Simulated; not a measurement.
# Pd2Ca2Tl4, PBE: a self-consistent calculation at fixed positions

Program: an electronic-structure code (development build), plane waves with its own PAW datasets. The cell is a known structure type with other elements put in, then strained and with its atoms displaced. It was generated, and needn't be a real material.

## Input

Lengths are in Å, energies in eV and positions fractional. Keys for the starting density, mixing and convergence are left out.

```yaml
crystal:
  lattice:
    - [4.354801, -0.016255, 0.004054]
    - [2.197009, -5.255274, -0.013701]
    - [-0.007369, -0.023698, -7.971927]
  atoms:
    - { symbol: Pd, position: [0.309513, 0.395826, 0.74482] }
    - { symbol: Pd, position: [0.690584, 0.568354, 0.250469] }
    - { symbol: Ca, position: [0.506546, 0.861438, 0.733904] }
    - { symbol: Ca, position: [0.461735, 0.132262, 0.241552] }
    - { symbol: Tl, position: [0.095081, 0.738449, 0.465256] }
    - { symbol: Tl, position: [0.786188, 0.27802, 0.9438] }
    - { symbol: Tl, position: [0.868459, 0.264791, 0.586205] }
    - { symbol: Tl, position: [0.14328, 0.664213, 0.051155] }
kpoints:
  mp_grid: { grid: [5, 4, 3], shift: [0.5, 0.0, 0.5] }
magnetization:
  spin_polarized: false
scf:
  occupations: { method: fermi_dirac }
  lower_state_search: "off"
hamiltonian:
  pseudopotentials: { kind: paw }
  xc: pbe
basis:
  ecutwfc: 420
```

## Result

- Free energy: -63357.6938 eV per cell, -7919.7117 eV per atom (its zero depends on the PAW datasets)
- Energy extrapolated to zero smearing: -63357.6356 eV per cell
- Valence electrons: 108
- k-points at the start of the run: 31
- Spin: not polarised

Electrons near each atom are the smooth valence density's integral over a sphere (radii in Å: Pd 1.40, Ca 1.40, Tl 1.40). The spheres may overlap, only waves up to 11 Å⁻¹ are summed, and the values aren't ionic charges.

| Atom | Electrons |
|---|---|
| Pd 1 | 17.57 |
| Pd 2 | 17.32 |
| Ca 3 | 8.51 |
| Ca 4 | 8.44 |
| Tl 5 | 11.41 |
| Tl 6 | 11.52 |
| Tl 7 | 11.51 |
| Tl 8 | 11.43 |

Long-wave Fourier components of the smooth valence density, as its integral over the cell times exp(-iG·r), in electrons:

| h k l | d, Å | Re | Im |
|---|---|---|---|
| 0 0 1 | 7.972 | -0.40 | 3.81 |
| 0 1 0 | 5.247 | -24.9 | -4.05 |
| 0 1 1 | 4.395 | 12.3 | -0.60 |
| 0 1 -1 | 4.371 | -21.3 | -4.91 |
| 1 1 0 | 4.033 | 6.86 | 4.19 |
| 1 0 0 | 4.011 | -2.79 | 1.89 |
| 0 0 2 | 3.986 | -15.4 | -6.62 |
| 1 1 1 | 3.599 | -8.07 | 4.58 |
| 1 1 -1 | 3.598 | 10.9 | 1.16 |
| 1 0 -1 | 3.589 | -18.3 | 0.77 |
| 1 0 1 | 3.578 | 9.71 | 1.24 |
| 0 1 2 | 3.183 | 7.22 | 6.18 |
| 0 1 -2 | 3.165 | 9.54 | 3.77 |
| 1 1 2 | 2.836 | 21.9 | 8.47 |

This state isn't known to be the ground state.
